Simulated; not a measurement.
# O8Au4Rb4, r2SCAN: a self-consistent calculation at fixed positions

Program: an electronic-structure code (development build), plane waves with its own PAW datasets. The cell is a known structure type with other elements put in, at an estimated volume. It was generated, and needn't be a real material.

## Input

Lengths are in Å, energies in eV and positions fractional. Keys for the starting density, mixing and convergence are left out.

```yaml
crystal:
  lattice:
    - [7.288746, 0.0, 0.0]
    - [0.0, 7.743232, 0.0]
    - [0.0, 0.0, 5.40488]
  atoms:
    - { symbol: O, position: [0.267, 0.0455, 0.25] }
    - { symbol: O, position: [0.733, 0.9545, 0.75] }
    - { symbol: O, position: [0.267, 0.4545, 0.75] }
    - { symbol: O, position: [0.733, 0.5455, 0.25] }
    - { symbol: Au, position: [0.1463, 0.8635, 0.25] }
    - { symbol: Au, position: [0.8537, 0.1365, 0.75] }
    - { symbol: Au, position: [0.1463, 0.6365, 0.75] }
    - { symbol: Au, position: [0.8537, 0.3635, 0.25] }
    - { symbol: Rb, position: [0.3615, 0.3967, 0.25] }
    - { symbol: Rb, position: [0.6385, 0.6033, 0.75] }
    - { symbol: Rb, position: [0.3615, 0.1033, 0.75] }
    - { symbol: Rb, position: [0.6385, 0.8967, 0.25] }
    - { symbol: O, position: [0.266, 0.75, 0.0] }
    - { symbol: O, position: [0.734, 0.25, 0.5] }
    - { symbol: O, position: [0.734, 0.25, 0.0] }
    - { symbol: O, position: [0.266, 0.75, 0.5] }
kpoints:
  mp_grid: { grid: [3, 3, 4], shift: [0.5, 0.5, 0.0] }
magnetization:
  spin_polarized: false
scf:
  occupations: { method: fermi_dirac, width: 0.1063 }
  lower_state_search: "off"
hamiltonian:
  pseudopotentials: { kind: paw }
  xc: r2scan
basis:
  ecutwfc: 500
```

## Result

- Free energy: -70285.5390 eV per cell, -4392.8462 eV per atom (its zero depends on the PAW datasets)
- Energy extrapolated to zero smearing: -70285.4565 eV per cell
- Valence electrons: 160
- k-points at the start of the run: 12
- Spin: not polarised

Electrons near each atom are the smooth valence density's integral over a sphere (radii in Å: O 0.95, Au 1.40, Rb 1.40). The spheres may overlap, only waves up to 11 Å⁻¹ are summed, and the values aren't ionic charges.

| Atom | Electrons |
|---|---|
| O 1 | 5.91 |
| O 2 | 5.91 |
| O 3 | 5.91 |
| O 4 | 5.91 |
| Au 5 | 19.21 |
| Au 6 | 19.21 |
| Au 7 | 19.21 |
| Au 8 | 19.21 |
| Rb 9 | 7.49 |
| Rb 10 | 7.49 |
| Rb 11 | 7.49 |
| Rb 12 | 7.49 |
| O 13 | 5.85 |
| O 14 | 5.85 |
| O 15 | 5.85 |
| O 16 | 5.85 |

Long-wave Fourier components of the smooth valence density, as the integral over the cell of the density times exp(-iG·r), in electrons:

| h k l | d, Å | Re | Im |
|---|---|---|---|
| 1 0 0 | 7.289 | 17.3 | 0.00 |
| 1 1 0 | 5.307 | 41.3 | 0.00 |
| 1 -1 0 | 5.307 | -41.3 | 0.00 |
| 0 2 0 | 3.872 | -4.97 | 0.00 |
| 1 1 1 | 3.787 | -34.7 | 0.00 |
| 1 1 -1 | 3.787 | 34.7 | 0.00 |
| 1 -1 1 | 3.787 | -34.7 | 0.00 |
| 1 -1 -1 | 3.787 | 34.7 | 0.00 |
| 2 0 0 | 3.644 | -56.3 | 0.00 |
| 1 2 0 | 3.419 | -7.67 | 0.00 |
| 1 -2 0 | 3.419 | -7.67 | 0.00 |
| 2 1 0 | 3.297 | 44.6 | 0.00 |
| 2 -1 0 | 3.297 | -44.6 | 0.00 |
| 0 2 1 | 3.147 | 54.4 | 0.00 |

This state isn't known to be the ground state.
